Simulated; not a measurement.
# F6BeFe, r2SCAN: a self-consistent calculation at fixed positions

Program: an electronic-structure code (development build), plane waves with its own PAW datasets. The cell is a known structure type with other elements put in, at an estimated volume. It was generated, and needn't be a real material.

## Input

Lengths are in Å, energies in eV and positions fractional. Keys for the starting density, mixing and convergence are left out.

```yaml
crystal:
  lattice:
    - [4.82342057, 0.0, 0.0]
    - [-2.34409504, 4.26741126, 0.0]
    - [0.06377813, -2.54494755, 4.55728028]
  atoms:
    - { symbol: F, position: [0.2508, 0.8537, 0.7367] }
    - { symbol: F, position: [0.7492, 0.1463, 0.2633] }
    - { symbol: F, position: [0.5758, 0.4399, 0.7232] }
    - { symbol: F, position: [0.4242, 0.5601, 0.2768] }
    - { symbol: F, position: [0.8644, 0.1243, 0.7376] }
    - { symbol: F, position: [0.1356, 0.8757, 0.2624] }
    - { symbol: Be, position: [0.0, 0.0, 0.0] }
    - { symbol: Fe, position: [0.5, 0.0, 0.5] }
kpoints:
  mp_grid: { grid: [5, 5, 4], shift: [0.5, 0.0, 0.5] }
magnetization:
  spin_polarized: true
scf:
  occupations: { method: fermi_dirac }
hamiltonian:
  pseudopotentials: { kind: paw }
  xc: r2scan
basis:
  ecutwfc: 500
```

## Result

- Free energy: -9439.0525 eV per cell, -1179.8816 eV per atom (its zero depends on the PAW datasets)
- Energy extrapolated to zero smearing: -9439.0335 eV per cell
- Valence electrons: 60
- k-points at the start of the run: 50
- Spin: collinear
- Total spin moment of the cell: about 4.0 μB

Electrons near each atom are the smooth valence density's integral over a sphere (radii in Å: F 0.96, Be 1.31, Fe 1.40). The spheres may overlap, only waves up to 11 Å⁻¹ are summed, and the values aren't ionic charges. The spin moments are the program's own, from other spheres that don't overlap.

| Atom | Electrons | Spin moment, μB |
|---|---|---|
| F 1 | 6.73 | 0.10 |
| F 2 | 6.73 | 0.10 |
| F 3 | 6.70 | 0.03 |
| F 4 | 6.70 | 0.03 |
| F 5 | 6.74 | 0.10 |
| F 6 | 6.74 | 0.10 |
| Be 7 | 1.41 | 0.01 |
| Fe 8 | 17.31 | 3.17 |

Long-wave Fourier components of the smooth valence density, as its integral over the cell times exp(-iG·r), in electrons:

| h k l | d, Å | Re | Im |
|---|---|---|---|
| 0 0 1 | 4.557 | -16.5 | 0.00 |
| 1 0 0 | 4.095 | -14.8 | 0.00 |
| 1 -1 0 | 4.003 | -14.5 | 0.00 |
| 0 1 -1 | 3.992 | -14.7 | 0.00 |
| 0 1 0 | 3.726 | 17.3 | 0.00 |
| 1 -1 1 | 3.541 | 15.8 | 0.00 |
| 1 0 -1 | 3.510 | 15.7 | 0.00 |
| 1 0 1 | 2.728 | 9.49 | 0.00 |
| 1 -1 -1 | 2.660 | 6.41 | 0.00 |
| 0 1 -2 | 2.584 | 6.82 | 0.00 |
| 1 1 -1 | 2.462 | 0.85 | 0.00 |
| 1 -2 1 | 2.431 | -6.11 | 0.00 |
| 2 -1 0 | 2.411 | -5.74 | 0.00 |
| 0 1 1 | 2.373 | -6.38 | 0.00 |

This state isn't known to be the ground state.
